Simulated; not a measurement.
# Rh3Os, a composed functional: a self-consistent calculation at fixed positions

Program: an electronic-structure code (development build), plane waves with its own PAW datasets. The cell is a known structure type with other elements put in, then strained and with its atoms displaced. It was generated, and needn't be a real material.

## Input

Lengths are in Å, energies in eV and positions fractional. Keys for the starting density, mixing and convergence are left out.

```yaml
crystal:
  lattice:
    - [3.612173, 0.108442, -0.01094]
    - [0.108442, 3.770544, 0.012123]
    - [-0.01094, 0.012123, 3.748153]
  atoms:
    - { symbol: Rh, position: [0.038951, 0.494391, 0.449845] }
    - { symbol: Rh, position: [0.519679, 0.001847, 0.450939] }
    - { symbol: Rh, position: [0.489012, 0.490444, 0.954398] }
    - { symbol: Os, position: [0.940349, 0.000926, 0.02522] }
kpoints:
  mp_grid: { grid: [4, 3, 3], shift: [0, 0, 0] }
magnetization:
  spin_polarized: false
scf:
  occupations: { method: fermi_dirac }
hamiltonian:
  pseudopotentials: { kind: paw }
  xc:
    exchange: pbe
    correlation: pbe
    exx: { coeff: 0.43, omega: 0.129 }
basis:
  ecutwfc: 420
```

## Result

The hybrid ran on the mesh above. Its free energy and density were then corrected to a 5×5×5 mesh, by adding the change that a PBE run showed between the two meshes.

- Free energy: -30602.8375 eV per cell, -7650.7094 eV per atom (its zero depends on the PAW datasets)
- Valence electrons: 67
- k-points at the start of the run: 19
- Spin: not polarised

Electrons near each atom are the smooth valence density's integral over a sphere (radii in Å: Rh 1.40, Os 1.40). The spheres may overlap, only waves up to 11 Å⁻¹ are summed, and the values aren't ionic charges.

| Atom | Electrons |
|---|---|
| Rh 1 | 16.94 |
| Rh 2 | 17.08 |
| Rh 3 | 16.92 |
| Os 4 | 15.42 |

Long-wave Fourier components of the smooth valence density, as its integral over the cell times exp(-iG·r), in electrons:

| h k l | d, Å | Re | Im |
|---|---|---|---|
| 0 1 0 | 3.765 | -1.59 | -1.41 |
| 0 0 1 | 3.748 | -1.03 | -5.90 |
| 1 0 0 | 3.607 | -2.56 | 1.62 |
| 1 1 0 | 2.685 | -2.02 | 7.46 |
| 0 1 1 | 2.665 | -1.42 | -4.10 |
| 0 1 -1 | 2.647 | -1.44 | 3.71 |
| 1 0 -1 | 2.607 | -1.98 | 7.01 |
| 1 0 1 | 2.591 | -1.49 | -0.58 |
| 1 -1 0 | 2.532 | -1.81 | 6.39 |
| 1 1 1 | 2.183 | 27.5 | 6.35 |
| 1 1 -1 | 2.183 | 25.8 | -5.24 |
| 1 -1 -1 | 2.107 | 24.1 | -6.08 |
| 1 -1 1 | 2.089 | 26.1 | 4.90 |
| 0 2 0 | 1.883 | 22.4 | 0.95 |

This state isn't known to be the ground state.
